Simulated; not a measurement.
# CeFe5, r2SCAN: a self-consistent calculation at fixed positions

Program: an electronic-structure code (development build), plane waves with its own PAW datasets. The cell matches entry 1524975 of the Crystallography Open Database, at 0.986 times its volume per atom.

## Input

Lengths are in Å, energies in eV and positions fractional. Keys for the starting density, mixing and convergence are left out.

```yaml
crystal:
  lattice:
    - [4.83701875, 0.0, 0.0]
    - [-2.41850938, 4.18897767, 0.0]
    - [0.0, 0.0, 3.98108539]
  atoms:
    - { symbol: Ce, position: [0.0, 0.0, 0.0] }
    - { symbol: Fe, position: [0.3333, 0.6667, 0.0] }
    - { symbol: Fe, position: [0.6666, 0.3333, 0.0] }
    - { symbol: Fe, position: [0.5, 0.0, 0.5] }
    - { symbol: Fe, position: [0.5, 0.5, 0.5] }
    - { symbol: Fe, position: [0.0, 0.5, 0.5] }
kpoints:
  mp_grid: { grid: [4, 4, 5], shift: [0.0, 0.0, 0.5] }
magnetization:
  spin_polarized: false
scf:
  occupations: { method: gaussian, width: 0.2154 }
  lower_state_search: "off"
hamiltonian:
  pseudopotentials: { kind: paw }
  xc: r2scan
basis:
  ecutwfc: 500
```

## Result

- Free energy: -29014.9601 eV per cell, -4835.8267 eV per atom (its zero depends on the PAW datasets)
- Energy extrapolated to zero smearing: -29014.7800 eV per cell
- Valence electrons: 92
- k-points at the start of the run: 21
- Spin: not polarised

Electrons near each atom are the smooth valence density's integral over a sphere (radii in Å: Ce 1.40, Fe 1.40). The spheres may overlap, only waves up to 11 Å⁻¹ are summed, and the values aren't ionic charges.

| Atom | Electrons |
|---|---|
| Ce 1 | 9.52 |
| Fe 2 | 16.17 |
| Fe 3 | 16.17 |
| Fe 4 | 16.19 |
| Fe 5 | 16.19 |
| Fe 6 | 16.19 |

Long-wave Fourier components of the smooth valence density, as its integral over the cell times exp(-iG·r), in electrons:

| h k l | d, Å | Re | Im |
|---|---|---|---|
| 1 0 0 | 4.189 | -19.6 | 0.00 |
| 1 -1 0 | 4.189 | -19.6 | 0.00 |
| 0 1 0 | 4.189 | -19.5 | 0.00 |
| 0 0 1 | 3.981 | -6.33 | 0.00 |
| 1 0 1 | 2.886 | 4.20 | 0.00 |
| 1 0 -1 | 2.886 | 4.20 | 0.00 |
| 1 -1 1 | 2.886 | 4.20 | 0.00 |
| 1 -1 -1 | 2.886 | 4.20 | 0.00 |
| 0 1 1 | 2.886 | 4.20 | 0.00 |
| 0 1 -1 | 2.886 | 4.20 | 0.00 |
| 2 -1 0 | 2.418 | 12.6 | 0.01 |
| 1 1 0 | 2.418 | 12.6 | 0.01 |
| 1 -2 0 | 2.418 | 12.6 | 0.01 |
| 2 0 0 | 2.095 | 19.2 | -0.01 |

This state isn't known to be the ground state.
